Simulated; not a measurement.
# Fe4As4Se4, a composed functional: a self-consistent calculation at fixed positions

Program: an electronic-structure code (development build), plane waves with its own PAW datasets. The cell is a known structure type with other elements put in, at an estimated volume. It was generated, and needn't be a real material.

## Input

Lengths are in Å, energies in eV and positions fractional. Keys for the starting density, mixing and convergence are left out.

```yaml
crystal:
  lattice:
    - [-4.885097, 0.0, 3.297825]
    - [0.0, -5.804584, 0.0]
    - [4.885097, 0.0, 3.297825]
  atoms:
    - { symbol: Fe, position: [0.275, 0.0, 0.275] }
    - { symbol: Fe, position: [0.725, 0.0, 0.725] }
    - { symbol: Fe, position: [0.725, 0.5, 0.225] }
    - { symbol: Fe, position: [0.275, 0.5, 0.775] }
    - { symbol: As, position: [0.853, 0.872, 0.147] }
    - { symbol: As, position: [0.147, 0.128, 0.853] }
    - { symbol: As, position: [0.147, 0.372, 0.353] }
    - { symbol: As, position: [0.853, 0.628, 0.647] }
    - { symbol: Se, position: [0.333, 0.868, 0.667] }
    - { symbol: Se, position: [0.667, 0.132, 0.333] }
    - { symbol: Se, position: [0.667, 0.368, 0.833] }
    - { symbol: Se, position: [0.333, 0.632, 0.167] }
kpoints:
  mp_grid: { grid: [4, 3, 4], shift: [0.5, 0.0, 0.5] }
magnetization:
  spin_polarized: false
scf:
  occupations: { method: fermi_dirac }
  lower_state_search: "off"
hamiltonian:
  pseudopotentials: { kind: paw }
  xc: { exchange: slater, correlation: pbe }
basis:
  ecutwfc: 420
```

## Result

- Free energy: -57904.4105 eV per cell, -4825.3675 eV per atom (its zero depends on the PAW datasets)
- Energy extrapolated to zero smearing: -57904.3668 eV per cell
- Valence electrons: 188
- k-points at the start of the run: 16
- Spin: not polarised

Electrons near each atom are the smooth valence density's integral over a sphere (radii in Å: Fe 1.40, As 1.40, Se 1.40). The spheres may overlap, only waves up to 11 Å⁻¹ are summed, and the values aren't ionic charges.

| Atom | Electrons |
|---|---|
| Fe 1 | 16.29 |
| Fe 2 | 16.29 |
| Fe 3 | 16.29 |
| Fe 4 | 16.29 |
| As 5 | 14.19 |
| As 6 | 14.19 |
| As 7 | 14.19 |
| As 8 | 14.19 |
| Se 9 | 15.30 |
| Se 10 | 15.30 |
| Se 11 | 15.30 |
| Se 12 | 15.30 |

Long-wave Fourier components of the smooth valence density, as its integral over the cell times exp(-iG·r), in electrons:

| h k l | d, Å | Re | Im |
|---|---|---|---|
| 1 0 0 | 5.467 | -5.35 | 0.00 |
| 0 1 1 | 3.980 | -5.48 | 0.00 |
| 0 1 -1 | 3.980 | -5.48 | 0.00 |
| 1 1 0 | 3.980 | 5.21 | 0.00 |
| 1 -1 0 | 3.980 | -5.21 | 0.00 |
| 1 1 -1 | 3.738 | 26.0 | 0.00 |
| 1 -1 -1 | 3.738 | 26.0 | 0.00 |
| 1 0 -2 | 2.920 | -1.15 | 0.00 |
| 0 2 0 | 2.902 | 39.6 | 0.00 |
| 1 1 1 | 2.867 | 12.7 | 0.00 |
| 1 -1 1 | 2.867 | 12.7 | 0.00 |
| 0 0 2 | 2.733 | -71.8 | 0.00 |
| 2 0 0 | 2.733 | -71.8 | 0.00 |
| 1 1 -2 | 2.609 | -9.60 | 0.00 |

This state isn't known to be the ground state.
